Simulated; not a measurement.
# Te2Zn4Cl4O6, PBE: a self-consistent calculation at fixed positions

Program: an electronic-structure code (development build), plane waves with its own PAW datasets. The cell is a known structure type with other elements put in, at an estimated volume. It was generated, and needn't be a real material.

## Input

Lengths are in Å, energies in eV and positions fractional. Keys for the starting density, mixing and convergence are left out.

```yaml
crystal:
  lattice:
    - [6.143484, 0.0, 0.0]
    - [0.799866, 6.209535, 0.0]
    - [2.791616, 2.520632, 6.660134]
  atoms:
    - { symbol: Te, position: [0.22714, 0.23982, 0.75794] }
    - { symbol: Te, position: [0.77286, 0.76018, 0.24206] }
    - { symbol: Zn, position: [0.71739, 0.55894, 0.73304] }
    - { symbol: Zn, position: [0.28261, 0.44106, 0.26696] }
    - { symbol: Zn, position: [0.27495, 0.82169, 0.53835] }
    - { symbol: Zn, position: [0.72505, 0.17831, 0.46165] }
    - { symbol: Cl, position: [0.14839, 0.07679, 0.24609] }
    - { symbol: Cl, position: [0.85161, 0.92321, 0.75391] }
    - { symbol: Cl, position: [0.69513, 0.30414, 0.08531] }
    - { symbol: Cl, position: [0.30487, 0.69586, 0.91469] }
    - { symbol: O, position: [0.5112, 0.3359, 0.7027] }
    - { symbol: O, position: [0.4888, 0.6641, 0.2973] }
    - { symbol: O, position: [0.3342, 0.1641, 0.5339] }
    - { symbol: O, position: [0.6658, 0.8359, 0.4661] }
    - { symbol: O, position: [0.0931, 0.5028, 0.6465] }
    - { symbol: O, position: [0.9069, 0.4972, 0.3535] }
kpoints:
  mp_grid: { grid: [3, 3, 3], shift: [0.0, 0.0, 0.5] }
magnetization:
  spin_polarized: false
scf:
  occupations: { method: fermi_dirac, width: 0.0117 }
  lower_state_search: "off"
hamiltonian:
  pseudopotentials: { kind: paw }
  xc: pbe
basis:
  ecutwfc: 420
```

## Result

- Free energy: -34959.5040 eV per cell, -2184.9690 eV per atom (its zero depends on the PAW datasets)
- Energy extrapolated to zero smearing: -34959.5040 eV per cell
- Valence electrons: 144
- k-points at the start of the run: 14
- Spin: not polarised

Electrons near each atom are the smooth valence density's integral over a sphere (radii in Å: Te 1.40, Zn 1.40, Cl 1.28, O 0.95). The spheres may overlap, only waves up to 11 Å⁻¹ are summed, and the values aren't ionic charges.

| Atom | Electrons |
|---|---|
| Te 1 | 15.35 |
| Te 2 | 15.35 |
| Zn 3 | 11.03 |
| Zn 4 | 11.03 |
| Zn 5 | 11.02 |
| Zn 6 | 11.02 |
| Cl 7 | 6.23 |
| Cl 8 | 6.23 |
| Cl 9 | 6.23 |
| Cl 10 | 6.23 |
| O 11 | 5.82 |
| O 12 | 5.82 |
| O 13 | 5.79 |
| O 14 | 5.79 |
| O 15 | 5.80 |
| O 16 | 5.80 |

Long-wave Fourier components of the smooth valence density, as its integral over the cell times exp(-iG·r), in electrons:

| h k l | d, Å | Re | Im |
|---|---|---|---|
| 0 0 1 | 6.660 | -32.5 | 0.00 |
| 0 1 0 | 5.808 | -13.5 | 0.00 |
| 1 0 0 | 5.719 | -8.27 | 0.00 |
| 0 1 1 | 5.432 | 7.22 | 0.00 |
| 1 0 1 | 5.345 | 16.4 | 0.00 |
| 1 1 1 | 4.615 | 9.96 | 0.00 |
| 1 -1 0 | 4.095 | 17.0 | 0.00 |
| 1 1 0 | 4.055 | -11.3 | 0.00 |
| 0 1 -1 | 3.766 | -18.0 | 0.00 |
| 1 0 -1 | 3.747 | -6.66 | 0.00 |
| 1 1 2 | 3.576 | 29.3 | 0.00 |
| 1 -1 -1 | 3.493 | -3.79 | 0.00 |
| 1 -1 1 | 3.484 | 24.6 | 0.00 |
| 0 1 2 | 3.466 | 20.4 | 0.00 |

This state isn't known to be the ground state.
